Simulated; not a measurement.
# Sb2P2O10, r2SCAN: a self-consistent calculation at fixed positions

Program: an electronic-structure code (development build), plane waves with its own PAW datasets. The cell is a slab in vacuum. It was generated, and needn't be a real material.

## Input

Lengths are in Å, energies in eV and positions fractional. Keys for the starting density, mixing and convergence are left out.

```yaml
crystal:
  lattice:
    - [7.135045, 0.0, 0.0]
    - [1.500535, 5.066811, 0.0]
    - [0.0, 0.0, 20.66586234]
  atoms:
    - { symbol: Sb, position: [0.136149, 0.864899, 0.49806904] }
    - { symbol: Sb, position: [0.639981, 0.851088, 0.50090348] }
    - { symbol: P, position: [0.801411, 0.285844, 0.41804392] }
    - { symbol: P, position: [0.475525, 0.440609, 0.58173014] }
    - { symbol: O, position: [0.591231, 0.649857, 0.57481366] }
    - { symbol: O, position: [0.294568, 0.513918, 0.53365803] }
    - { symbol: O, position: [0.672784, 0.082517, 0.4251724] }
    - { symbol: O, position: [0.976385, 0.216406, 0.46640877] }
    - { symbol: O, position: [0.664608, 0.573581, 0.43852096] }
    - { symbol: O, position: [0.13283, 0.023697, 0.58869367] }
    - { symbol: O, position: [0.601889, 0.164287, 0.56193906] }
    - { symbol: O, position: [0.134972, 0.702269, 0.41130633] }
    - { symbol: O, position: [0.906485, 0.74981, 0.5189666] }
    - { symbol: O, position: [0.365167, 0.972139, 0.47935365] }
kpoints:
  mp_grid: { grid: [3, 4, 1], shift: [0.5, 0.0, 0.0] }
magnetization:
  spin_polarized: false
scf:
  occupations: { method: fermi_dirac }
  lower_state_search: "off"
hamiltonian:
  pseudopotentials: { kind: paw }
  xc: r2scan
efield:
  axis: 3
  dipole_correction: true
basis:
  ecutwfc: 500
```

## Result

- Free energy: -20190.5040 eV per cell, -1442.1789 eV per atom (its zero depends on the PAW datasets)
- Energy extrapolated to zero smearing: -20190.3104 eV per cell
- Valence electrons: 100
- k-points at the start of the run: 7
- Spin: not polarised

Electrons near each atom are the smooth valence density's integral over a sphere (radii in Å: Sb 1.40, P 1.39, O 0.95). The spheres may overlap, only waves up to 11 Å⁻¹ are summed, and the values aren't ionic charges.

| Atom | Electrons |
|---|---|
| Sb 1 | 13.87 |
| Sb 2 | 14.04 |
| P 3 | 7.33 |
| P 4 | 7.76 |
| O 5 | 5.93 |
| O 6 | 5.85 |
| O 7 | 5.84 |
| O 8 | 5.89 |
| O 9 | 5.90 |
| O 10 | 5.40 |
| O 11 | 5.92 |
| O 12 | 5.44 |
| O 13 | 5.83 |
| O 14 | 5.80 |

Long-wave Fourier components of the smooth valence density, as the integral over the cell of the density times exp(-iG·r), in electrons:

| h k l | d, Å | Re | Im |
|---|---|---|---|
| 0 0 1 | 20.666 | -93.3 | -0.16 |
| 0 0 2 | 10.333 | 75.2 | 0.30 |
| 0 0 3 | 6.889 | -51.1 | -0.41 |
| 1 0 0 | 6.841 | -4.43 | 5.18 |
| 1 0 1 | 6.495 | 7.49 | -9.06 |
| 1 0 -1 | 6.495 | 0.42 | -0.26 |
| 1 0 2 | 5.704 | -8.61 | 10.7 |
| 1 0 -2 | 5.704 | 3.41 | -4.36 |
| 0 0 4 | 5.167 | 27.5 | 0.50 |
| 0 1 0 | 5.067 | 15.5 | 19.5 |
| 0 1 1 | 4.921 | -15.1 | -19.4 |
| 0 1 -1 | 4.921 | -15.3 | -19.1 |
| 1 0 3 | 4.854 | 7.30 | -9.62 |
| 1 0 -3 | 4.854 | -6.26 | 7.76 |

This state isn't known to be the ground state.
